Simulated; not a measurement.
# SnNiTh, ωPBEh: a self-consistent calculation at fixed positions

Program: an electronic-structure code (development build), plane waves with its own PAW datasets. The cell is strained, with displaced atoms. It was generated, and needn't be a real material.

## Input

Lengths are in Å, energies in eV and positions fractional. Keys for the starting density, mixing and convergence are left out.

```yaml
crystal:
  lattice:
    - [0.076951, 3.256023, 3.403969]
    - [3.265819, 0.100118, 3.380802]
    - [3.289966, 3.257003, 0.07597]
  atoms:
    - { symbol: Sn, position: [0.110589, 0.978781, 0.959248] }
    - { symbol: Ni, position: [0.276455, 0.265213, 0.179677], spin: 2.0 }
    - { symbol: Th, position: [0.469251, 0.496272, 0.513835] }
kpoints:
  mp_grid: { grid: [3, 3, 3], shift: [0, 0, 0] }
magnetization:
  spin_polarized: true
scf:
  occupations: { method: gaussian, width: 0.0549 }
hamiltonian:
  pseudopotentials: { kind: paw }
  xc: wpbeh
basis:
  ecutwfc: 420
```

## Result

The hybrid ran on the mesh above. Its free energy and density were then corrected to a 5×5×5 mesh, by adding the change that a PBE run showed between the two meshes.

- Free energy: -25086.3569 eV per cell, -8362.1190 eV per atom (its zero depends on the PAW datasets)
- Valence electrons: 44
- k-points at the start of the run: 14
- Spin: collinear, with every site's spin moment under 0.01 μB

Electrons near each atom are the smooth valence density's integral over a sphere (radii in Å: Sn 1.40, Ni 1.38, Th 1.40). The spheres may overlap, only waves up to 11 Å⁻¹ are summed, and the values aren't ionic charges.

| Atom | Electrons |
|---|---|
| Sn 1 | 12.52 |
| Ni 2 | 17.94 |
| Th 3 | 8.61 |

Long-wave Fourier components of the smooth valence density, as its integral over the cell times exp(-iG·r), in electrons:

| h k l | d, Å | Re | Im |
|---|---|---|---|
| 1 1 1 | 3.868 | 1.00 | 11.3 |
| 0 0 1 | 3.752 | 10.4 | -10.6 |
| 1 0 0 | 3.747 | -0.51 | -22.1 |
| 0 1 0 | 3.711 | 2.66 | -13.8 |
| 1 1 0 | 3.353 | -1.83 | -0.04 |
| 0 1 1 | 3.238 | -0.94 | -1.81 |
| 1 0 1 | 3.204 | -1.54 | -7.10 |
| 2 1 1 | 2.352 | 17.2 | -4.50 |
| 1 2 1 | 2.347 | 20.0 | 0.25 |
| 1 1 2 | 2.314 | 17.5 | 6.64 |
| 1 0 -1 | 2.312 | 15.0 | -11.2 |
| 0 1 -1 | 2.283 | 17.7 | -6.52 |
| 1 -1 0 | 2.243 | 17.2 | -4.93 |
| 2 2 1 | 2.039 | 1.46 | -15.0 |

This state isn't known to be the ground state.
